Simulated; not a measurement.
# Se2Cu3Cl2O6, PBE: a self-consistent calculation at fixed positions

Program: an electronic-structure code (development build), plane waves with its own PAW datasets. The cell is strained, with displaced atoms. It was generated, and needn't be a real material.

## Input

Lengths are in Å, energies in eV and positions fractional. Keys for the starting density, mixing and convergence are left out.

```yaml
crystal:
  lattice:
    - [4.47895, 3.122201, 0.019473]
    - [4.514642, -3.173491, -0.001893]
    - [2.626301, -0.039507, -7.111488]
  atoms:
    - { symbol: Se, position: [0.84002, 0.843822, 0.736785] }
    - { symbol: Se, position: [0.154377, 0.159334, 0.265233] }
    - { symbol: Cu, position: [0.005252, 0.997624, 0.99557] }
    - { symbol: Cu, position: [0.429445, 0.433396, 0.823838] }
    - { symbol: Cu, position: [0.57037, 0.568667, 0.175189] }
    - { symbol: Cl, position: [0.290134, 0.29484, 0.630426] }
    - { symbol: Cl, position: [0.706266, 0.710643, 0.373022] }
    - { symbol: O, position: [0.733764, 0.103545, 0.852578] }
    - { symbol: O, position: [0.885984, 0.270322, 0.151058] }
    - { symbol: O, position: [0.269359, 0.89072, 0.152281] }
    - { symbol: O, position: [0.1139, 0.726541, 0.84859] }
    - { symbol: O, position: [0.349689, 0.350024, 0.133426] }
    - { symbol: O, position: [0.653348, 0.648554, 0.868166] }
kpoints:
  mp_grid: { grid: [4, 4, 3], shift: [0.0, 0.0, 0.0] }
magnetization:
  spin_polarized: false
scf:
  occupations: { method: fermi_dirac }
  lower_state_search: "off"
hamiltonian:
  pseudopotentials: { kind: paw }
  xc: pbe
basis:
  ecutwfc: 420
```

## Result

- Free energy: -36370.3688 eV per cell, -2797.7207 eV per atom (its zero depends on the PAW datasets)
- Energy extrapolated to zero smearing: -36370.2833 eV per cell
- Valence electrons: 139
- k-points at the start of the run: 26
- Spin: not polarised

Electrons near each atom are the smooth valence density's integral over a sphere (radii in Å: Se 1.40, Cu 1.40, Cl 1.28, O 0.95). The spheres may overlap, only waves up to 11 Å⁻¹ are summed, and the values aren't ionic charges.

| Atom | Electrons |
|---|---|
| Se 1 | 16.58 |
| Se 2 | 16.48 |
| Cu 3 | 18.96 |
| Cu 4 | 18.71 |
| Cu 5 | 18.73 |
| Cl 6 | 6.20 |
| Cl 7 | 6.18 |
| O 8 | 5.75 |
| O 9 | 5.74 |
| O 10 | 5.73 |
| O 11 | 5.74 |
| O 12 | 5.77 |
| O 13 | 5.78 |

Long-wave Fourier components of the smooth valence density, as its integral over the cell times exp(-iG·r), in electrons:

| h k l | d, Å | Re | Im |
|---|---|---|---|
| 0 0 1 | 7.117 | 43.8 | 0.51 |
| 0 1 0 | 5.067 | -1.61 | 0.47 |
| 1 0 0 | 5.027 | -1.19 | -0.28 |
| 0 1 1 | 4.617 | -8.13 | 0.75 |
| 1 0 1 | 4.557 | -7.16 | 0.05 |
| 1 1 1 | 4.347 | -18.9 | 0.07 |
| 1 1 0 | 4.221 | 26.5 | -0.32 |
| 0 1 -1 | 3.767 | 14.1 | 0.06 |
| 1 0 -1 | 3.767 | 13.3 | -0.53 |
| 0 0 2 | 3.558 | -33.3 | 1.14 |
| 1 1 2 | 3.348 | -7.14 | 0.32 |
| 0 1 2 | 3.255 | 13.0 | 1.42 |
| 1 0 2 | 3.224 | 13.3 | 1.04 |
| 1 1 -1 | 3.181 | 81.3 | -0.31 |

This state isn't known to be the ground state.
